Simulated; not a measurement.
# OCu, a composed functional: a self-consistent calculation at fixed positions

Program: an electronic-structure code (development build), plane waves with its own PAW datasets. The cell is a known structure type with other elements put in, then strained and with its atoms displaced. It was generated, and needn't be a real material.

## Input

Lengths are in Å, energies in eV and positions fractional. Keys for the starting density, mixing and convergence are left out.

```yaml
crystal:
  lattice:
    - [-0.013132, 2.212851, 2.258807]
    - [2.220965, -0.017136, 2.262812]
    - [2.206629, 2.20252, -0.0028]
  atoms:
    - { symbol: O, position: [0.448573, 0.491101, 0.469975] }
    - { symbol: Cu, position: [0.954966, 0.006877, 0.023386], spin: 1.0 }
kpoints:
  mp_grid: { grid: [7, 7, 7], shift: [0, 0, 0] }
magnetization:
  spin_polarized: true
scf:
  occupations: { method: fermi_dirac }
hamiltonian:
  pseudopotentials: { kind: paw }
  xc:
    exchange: hjs_pbesol
    correlation: pbesol
    exx: { coeff: 0.33, omega: 0.254 }
basis:
  ecutwfc: 420
```

## Result

- Free energy: -7162.5414 eV per cell, -3581.2707 eV per atom (its zero depends on the PAW datasets)
- Energy extrapolated to zero smearing: -7162.5414 eV per cell
- Valence electrons: 25
- k-points at the start of the run: 172
- Spin: collinear
- Total spin moment of the cell: about 1.0 μB

Electrons near each atom are the smooth valence density's integral over a sphere (radii in Å: O 0.95, Cu 1.40). The spheres may overlap, only waves up to 11 Å⁻¹ are summed, and the values aren't ionic charges. The spin moments are the program's own, from other spheres that don't overlap.

| Atom | Electrons | Spin moment, μB |
|---|---|---|
| O 1 | 5.62 | 0.19 |
| Cu 2 | 18.32 | 0.81 |

Long-wave Fourier components of the smooth valence density, as its integral over the cell times exp(-iG·r), in electrons:

| h k l | d, Å | Re | Im |
|---|---|---|---|
| 0 1 0 | 2.592 | 9.38 | -0.81 |
| 1 0 0 | 2.586 | 9.06 | 2.47 |
| 0 0 1 | 2.569 | 9.29 | -2.74 |
| 1 1 1 | 2.565 | 9.93 | -0.94 |
| 1 1 0 | 2.262 | 15.2 | 4.21 |
| 0 1 1 | 2.220 | 15.4 | -1.51 |
| 1 0 1 | 2.216 | 15.2 | 3.33 |
| 0 1 -1 | 1.585 | 11.1 | 0.70 |
| 1 2 1 | 1.585 | 10.8 | 1.59 |
| 1 0 -1 | 1.584 | 10.3 | 4.10 |
| 2 1 1 | 1.581 | 9.73 | 4.86 |
| 1 -1 0 | 1.578 | 10.7 | 3.49 |
| 1 1 2 | 1.559 | 10.5 | 0.79 |
| 1 2 0 | 1.362 | 6.17 | 0.90 |

This state isn't known to be the ground state.
